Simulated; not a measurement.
# Ru3B2, PBE: a self-consistent calculation at fixed positions

Program: an electronic-structure code (development build), plane waves with its own PAW datasets. The cell is a crystal's, with a point defect. It was generated, and needn't be a real material.

## Input

Lengths are in Å, energies in eV and positions fractional. Keys for the starting density, mixing and convergence are left out.

```yaml
crystal:
  lattice:
    - [5.392331, -0.002797, -0.006438]
    - [-2.698587, 4.678419, -0.000478]
    - [-0.003576, -0.002371, 3.002923]
  atoms:
    - { symbol: Ru, position: [0.48476, 0.99829, 0.486713] }
    - { symbol: Ru, position: [0.491437, 0.48891, 0.512443] }
    - { symbol: Ru, position: [0.018947, 0.503377, 0.48251] }
    - { symbol: B, position: [0.323088, 0.65991, 7.3e-05] }
    - { symbol: B, position: [0.64711, 0.303487, 0.04655] }
kpoints:
  mp_grid: { grid: [4, 4, 6], shift: [0.5, 0.5, 0.0] }
magnetization:
  spin_polarized: false
scf:
  occupations: { method: fermi_dirac }
  lower_state_search: "off"
hamiltonian:
  pseudopotentials: { kind: paw }
  xc: pbe
basis:
  ecutwfc: 420
```

## Result

- Free energy: -17944.7903 eV per cell, -3588.9581 eV per atom (its zero depends on the PAW datasets)
- Energy extrapolated to zero smearing: -17944.6638 eV per cell
- Valence electrons: 54
- k-points at the start of the run: 48
- Spin: not polarised

Electrons near each atom are the smooth valence density's integral over a sphere (radii in Å: Ru 1.40, B 1.15). The spheres may overlap, only waves up to 11 Å⁻¹ are summed, and the values aren't ionic charges.

| Atom | Electrons |
|---|---|
| Ru 1 | 15.53 |
| Ru 2 | 15.36 |
| Ru 3 | 15.44 |
| B 4 | 3.33 |
| B 5 | 3.27 |

Long-wave Fourier components of the smooth valence density, as its integral over the cell times exp(-iG·r), in electrons:

| h k l | d, Å | Re | Im |
|---|---|---|---|
| 0 1 0 | 4.677 | -14.5 | -0.69 |
| 1 -1 0 | 4.674 | -14.9 | 0.02 |
| 1 0 0 | 4.670 | -15.0 | -3.66 |
| 0 0 1 | 3.003 | -25.9 | -1.58 |
| 1 -2 0 | 2.700 | -6.35 | -0.89 |
| 1 1 0 | 2.698 | -6.37 | 1.95 |
| 2 -1 0 | 2.696 | -6.28 | 3.32 |
| 1 0 -1 | 2.529 | 6.95 | 2.68 |
| 0 1 -1 | 2.529 | 7.39 | 0.58 |
| 1 -1 -1 | 2.528 | 7.14 | -2.28 |
| 0 1 1 | 2.525 | 6.91 | -0.05 |
| 1 -1 1 | 2.525 | 6.67 | 2.47 |
| 1 0 1 | 2.522 | 7.17 | 1.42 |
| 0 2 0 | 2.338 | 20.8 | 0.56 |

This state isn't known to be the ground state.
